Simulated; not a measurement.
# ThAs, a composed functional: a self-consistent calculation at fixed positions

Program: an electronic-structure code (development build), plane waves with its own PAW datasets. The cell matches entry 9008741 of the Crystallography Open Database, at 0.995 times its volume per atom.

## Input

Lengths are in Å, energies in eV and positions fractional. Keys for the starting density, mixing and convergence are left out.

```yaml
crystal:
  lattice:
    - [0.0, 2.98063, 2.98063]
    - [2.98063, 0.0, 2.98063]
    - [2.98063, 2.98063, 0.0]
  atoms:
    - { symbol: Th, position: [0.0, 0.0, 0.0] }
    - { symbol: As, position: [0.5, 0.5, 0.5] }
kpoints:
  mp_grid: { grid: [3, 3, 3], shift: [0, 0, 0] }
magnetization:
  spin_polarized: false
scf:
  occupations: { method: fermi_dirac, width: 0.0258 }
hamiltonian:
  pseudopotentials: { kind: paw }
  xc: { exchange: pbe, correlation: pbe, exx: { coeff: 0.095 } }
basis:
  ecutwfc: 420
```

## Result

The hybrid ran on the mesh above. Its free energy and density were then corrected to a 5×5×5 mesh, by adding the change that a PBE run showed between the two meshes.

- Free energy: -18092.6262 eV per cell, -9046.3131 eV per atom (its zero depends on the PAW datasets)
- Valence electrons: 27
- k-points at the start of the run: 4
- Spin: not polarised

Electrons near each atom are the smooth valence density's integral over a sphere (radii in Å: Th 1.40, As 1.40). The spheres may overlap, only waves up to 11 Å⁻¹ are summed, and the values aren't ionic charges.

| Atom | Electrons |
|---|---|
| Th 1 | 8.51 |
| As 2 | 14.38 |

Long-wave Fourier components of the smooth valence density, as its integral over the cell times exp(-iG·r), in electrons:

| h k l | d, Å | Re | Im |
|---|---|---|---|
| 0 0 1 | 3.442 | -6.16 | 0.00 |
| 0 1 0 | 3.442 | -6.16 | 0.00 |
| 1 0 0 | 3.442 | -6.16 | 0.00 |
| 1 1 1 | 3.442 | -6.16 | 0.00 |
| 0 1 1 | 2.981 | 13.8 | 0.00 |
| 1 0 1 | 2.981 | 13.8 | 0.00 |
| 1 1 0 | 2.981 | 13.8 | 0.00 |
| 0 1 -1 | 2.108 | 8.85 | 0.00 |
| 1 0 -1 | 2.108 | 8.85 | 0.00 |
| 1 1 2 | 2.108 | 8.85 | 0.00 |
| 1 -1 0 | 2.108 | 8.85 | 0.00 |
| 1 2 1 | 2.108 | 8.85 | 0.00 |
| 2 1 1 | 2.108 | 8.85 | 0.00 |
| 0 1 2 | 1.797 | -5.78 | 0.00 |

This state isn't known to be the ground state.
